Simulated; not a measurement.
# Rh4Cu2, a composed functional: a self-consistent calculation at fixed positions

Program: an electronic-structure code (development build), plane waves with its own PAW datasets. The cell is a known structure type with other elements put in, at an estimated volume. It was generated, and needn't be a real material.

## Input

Lengths are in Å, energies in eV and positions fractional. Keys for the starting density, mixing and convergence are left out.

```yaml
crystal:
  lattice:
    - [3.168498, 0.0, 0.0]
    - [0.0, 5.114013, 0.0]
    - [0.0, 0.0, 4.823868]
  atoms:
    - { symbol: Rh, position: [0.0, 0.325, 0.261] }
    - { symbol: Rh, position: [0.5, 0.175, 0.761] }
    - { symbol: Rh, position: [0.0, 0.675, 0.739] }
    - { symbol: Rh, position: [0.5, 0.825, 0.239] }
    - { symbol: Cu, position: [0.0, 0.0, 0.0] }
    - { symbol: Cu, position: [0.5, 0.5, 0.5] }
kpoints:
  mp_grid: { grid: [4, 2, 3], shift: [0, 0, 0] }
magnetization:
  spin_polarized: false
scf:
  occupations: { method: fermi_dirac }
hamiltonian:
  pseudopotentials: { kind: paw }
  xc: { preset: r2scan0, exx: 0.094 }
basis:
  ecutwfc: 500
```

## Result

The hybrid ran on the mesh above. Its free energy and density were then corrected to a 6×4×4 mesh, by adding the change that an r2SCAN run showed between the two meshes.

- Free energy: -38908.2356 eV per cell, -6484.7059 eV per atom (its zero depends on the PAW datasets)
- Valence electrons: 106
- k-points at the start of the run: 12
- Spin: not polarised

Electrons near each atom are the smooth valence density's integral over a sphere (radii in Å: Rh 1.40, Cu 1.40). The spheres may overlap, only waves up to 11 Å⁻¹ are summed, and the values aren't ionic charges.

| Atom | Electrons |
|---|---|
| Rh 1 | 16.78 |
| Rh 2 | 16.78 |
| Rh 3 | 16.78 |
| Rh 4 | 16.78 |
| Cu 5 | 21.08 |
| Cu 6 | 21.08 |

Long-wave Fourier components of the smooth valence density, as its integral over the cell times exp(-iG·r), in electrons:

| h k l | d, Å | Re | Im |
|---|---|---|---|
| 0 1 1 | 3.509 | 32.5 | 0.00 |
| 0 1 -1 | 3.509 | 32.5 | 0.00 |
| 1 1 0 | 2.693 | 9.97 | 0.00 |
| 1 -1 0 | 2.693 | 9.97 | 0.00 |
| 1 0 1 | 2.648 | 24.7 | 0.00 |
| 1 0 -1 | 2.648 | 24.7 | 0.00 |
| 0 2 0 | 2.557 | 5.18 | 0.00 |
| 0 0 2 | 2.412 | -8.23 | 0.00 |
| 1 1 1 | 2.352 | -29.8 | 0.00 |
| 1 1 -1 | 2.352 | 29.8 | 0.00 |
| 1 -1 1 | 2.352 | 29.8 | 0.00 |
| 1 -1 -1 | 2.352 | -29.8 | 0.00 |
| 0 2 1 | 2.259 | 25.7 | 0.00 |
| 0 2 -1 | 2.259 | -25.7 | 0.00 |

This state isn't known to be the ground state.
